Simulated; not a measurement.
# Cs2Lu2Cd2Te6, PBE: a self-consistent calculation at fixed positions

Program: an electronic-structure code (development build), plane waves with its own PAW datasets. The cell is strained, with displaced atoms. It was generated, and needn't be a real material.

## Input

Lengths are in Å, energies in eV and positions fractional. Keys for the starting density, mixing and convergence are left out.

```yaml
crystal:
  lattice:
    - [4.290753, -0.044173, 0.042023]
    - [2.229076, -8.104157, 0.042697]
    - [-0.110372, 0.030059, -11.307255]
  atoms:
    - { symbol: Cs, position: [0.731894, 0.513157, 0.253868] }
    - { symbol: Cs, position: [0.255756, 0.492949, 0.758899] }
    - { symbol: Lu, position: [0.990928, 0.995395, 0.503052] }
    - { symbol: Lu, position: [0.004757, 0.988929, 0.995621] }
    - { symbol: Cd, position: [0.427085, 0.100142, 0.251291] }
    - { symbol: Cd, position: [0.535302, 0.922494, 0.743104] }
    - { symbol: Te, position: [0.386964, 0.252104, 0.46212] }
    - { symbol: Te, position: [0.601995, 0.759496, 0.963915] }
    - { symbol: Te, position: [0.623322, 0.748373, 0.553138] }
    - { symbol: Te, position: [0.365978, 0.243639, 0.036629] }
    - { symbol: Te, position: [0.057218, 0.879756, 0.247123] }
    - { symbol: Te, position: [0.955451, 0.129496, 0.744376] }
kpoints:
  mp_grid: { grid: [5, 3, 2], shift: [0.5, 0.0, 0.0] }
magnetization:
  spin_polarized: false
scf:
  occupations: { method: gaussian, width: 0.0956 }
  lower_state_search: "off"
hamiltonian:
  pseudopotentials: { kind: paw }
  xc: pbe
basis:
  ecutwfc: 420
```

## Result

- Free energy: -99206.1796 eV per cell, -8267.1816 eV per atom (its zero depends on the PAW datasets)
- Energy extrapolated to zero smearing: -99206.1796 eV per cell
- Valence electrons: 204
- k-points at the start of the run: 16
- Spin: not polarised

Electrons near each atom are the smooth valence density's integral over a sphere (radii in Å: Cs 1.40, Lu 1.40, Cd 1.40, Te 1.40). The spheres may overlap, only waves up to 11 Å⁻¹ are summed, and the values aren't ionic charges.

| Atom | Electrons |
|---|---|
| Cs 1 | 6.70 |
| Cs 2 | 6.71 |
| Lu 3 | 22.85 |
| Lu 4 | 22.90 |
| Cd 5 | 18.89 |
| Cd 6 | 18.96 |
| Te 7 | 14.24 |
| Te 8 | 14.28 |
| Te 9 | 14.29 |
| Te 10 | 14.24 |
| Te 11 | 14.28 |
| Te 12 | 14.31 |

Long-wave Fourier components of the smooth valence density, as its integral over the cell times exp(-iG·r), in electrons:

| h k l | d, Å | Re | Im |
|---|---|---|---|
| 0 0 1 | 11.306 | -0.51 | 2.43 |
| 0 1 0 | 8.081 | 85.3 | -0.32 |
| 0 1 -1 | 6.590 | 13.3 | -0.34 |
| 0 1 1 | 6.559 | -12.3 | 3.36 |
| 0 0 2 | 5.653 | 16.3 | -3.58 |
| 0 1 -2 | 4.643 | 4.37 | 5.46 |
| 0 1 2 | 4.621 | 10.1 | 0.63 |
| 1 1 0 | 4.167 | -2.70 | -1.42 |
| 1 0 0 | 4.125 | -3.11 | -5.12 |
| 0 2 0 | 4.040 | 15.6 | 2.11 |
| 1 1 -1 | 3.936 | -16.9 | -2.14 |
| 1 0 -1 | 3.897 | 16.8 | -3.70 |
| 1 1 1 | 3.885 | 15.8 | -2.43 |
| 1 0 1 | 3.853 | -15.9 | -4.90 |

This state isn't known to be the ground state.
